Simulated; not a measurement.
# Pd6In4As2, r2SCAN: a self-consistent calculation at fixed positions

Program: an electronic-structure code (development build), plane waves with its own PAW datasets. The cell is a known structure type with other elements put in, then strained and with its atoms displaced. It was generated, and needn't be a real material.

## Input

Lengths are in Å, energies in eV and positions fractional. Keys for the starting density, mixing and convergence are left out.

```yaml
crystal:
  lattice:
    - [5.681534, 3.341405, -0.10835]
    - [5.637091, -3.264599, 0.01561]
    - [0.045428, 0.104935, -5.529682]
  atoms:
    - { symbol: Pd, position: [0.940241, 0.013282, 0.989185] }
    - { symbol: Pd, position: [0.097179, 0.935939, 0.472996] }
    - { symbol: In, position: [0.659556, 0.991619, 0.735152] }
    - { symbol: In, position: [0.354088, 0.054992, 0.200448] }
    - { symbol: In, position: [0.969331, 0.377401, 0.696881] }
    - { symbol: In, position: [0.99086, 0.671871, 0.210411] }
    - { symbol: As, position: [0.295748, 0.689018, 0.762458] }
    - { symbol: As, position: [0.742283, 0.290491, 0.320163] }
    - { symbol: Pd, position: [0.415753, 0.39696, 0.018279] }
    - { symbol: Pd, position: [0.58694, 0.621358, 0.505402] }
    - { symbol: Pd, position: [0.697331, 0.54356, 0.043908] }
    - { symbol: Pd, position: [0.355754, 0.421588, 0.519526] }
kpoints:
  mp_grid: { grid: [3, 3, 3], shift: [0.0, 0.0, 0.5] }
magnetization:
  spin_polarized: false
scf:
  occupations: { method: fermi_dirac, width: 0.0678 }
  lower_state_search: "off"
hamiltonian:
  pseudopotentials: { kind: paw }
  xc: r2scan
basis:
  ecutwfc: 500
```

## Result

- Free energy: -74090.1879 eV per cell, -6174.1823 eV per atom (its zero depends on the PAW datasets)
- Energy extrapolated to zero smearing: -74090.1479 eV per cell
- Valence electrons: 190
- k-points at the start of the run: 14
- Spin: not polarised

Electrons near each atom are the smooth valence density's integral over a sphere (radii in Å: Pd 1.40, In 1.40, As 1.40). The spheres may overlap, only waves up to 11 Å⁻¹ are summed, and the values aren't ionic charges.

| Atom | Electrons |
|---|---|
| Pd 1 | 17.70 |
| Pd 2 | 17.71 |
| In 3 | 11.58 |
| In 4 | 11.48 |
| In 5 | 11.67 |
| In 6 | 11.71 |
| As 7 | 15.48 |
| As 8 | 15.16 |
| Pd 9 | 17.79 |
| Pd 10 | 18.11 |
| Pd 11 | 17.85 |
| Pd 12 | 17.97 |

Long-wave Fourier components of the smooth valence density, as its integral over the cell times exp(-iG·r), in electrons:

| h k l | d, Å | Re | Im |
|---|---|---|---|
| 1 0 0 | 5.735 | -9.65 | 3.25 |
| 0 1 0 | 5.670 | -23.0 | 1.42 |
| 1 1 0 | 5.658 | 42.9 | 2.31 |
| 0 0 1 | 5.526 | -3.49 | -3.78 |
| 1 0 1 | 4.063 | 11.9 | 10.5 |
| 0 1 -1 | 4.006 | 12.2 | -4.58 |
| 1 1 1 | 3.986 | -10.4 | 10.6 |
| 1 1 -1 | 3.922 | -0.31 | 8.19 |
| 0 1 1 | 3.911 | -5.57 | -6.45 |
| 1 0 -1 | 3.901 | -4.13 | 15.6 |
| 1 -1 0 | 3.301 | 25.8 | -9.37 |
| 2 1 0 | 3.294 | 32.9 | -6.44 |
| 1 2 0 | 3.257 | 12.1 | 9.71 |
| 1 -1 1 | 2.882 | -32.5 | -11.8 |

This state isn't known to be the ground state.
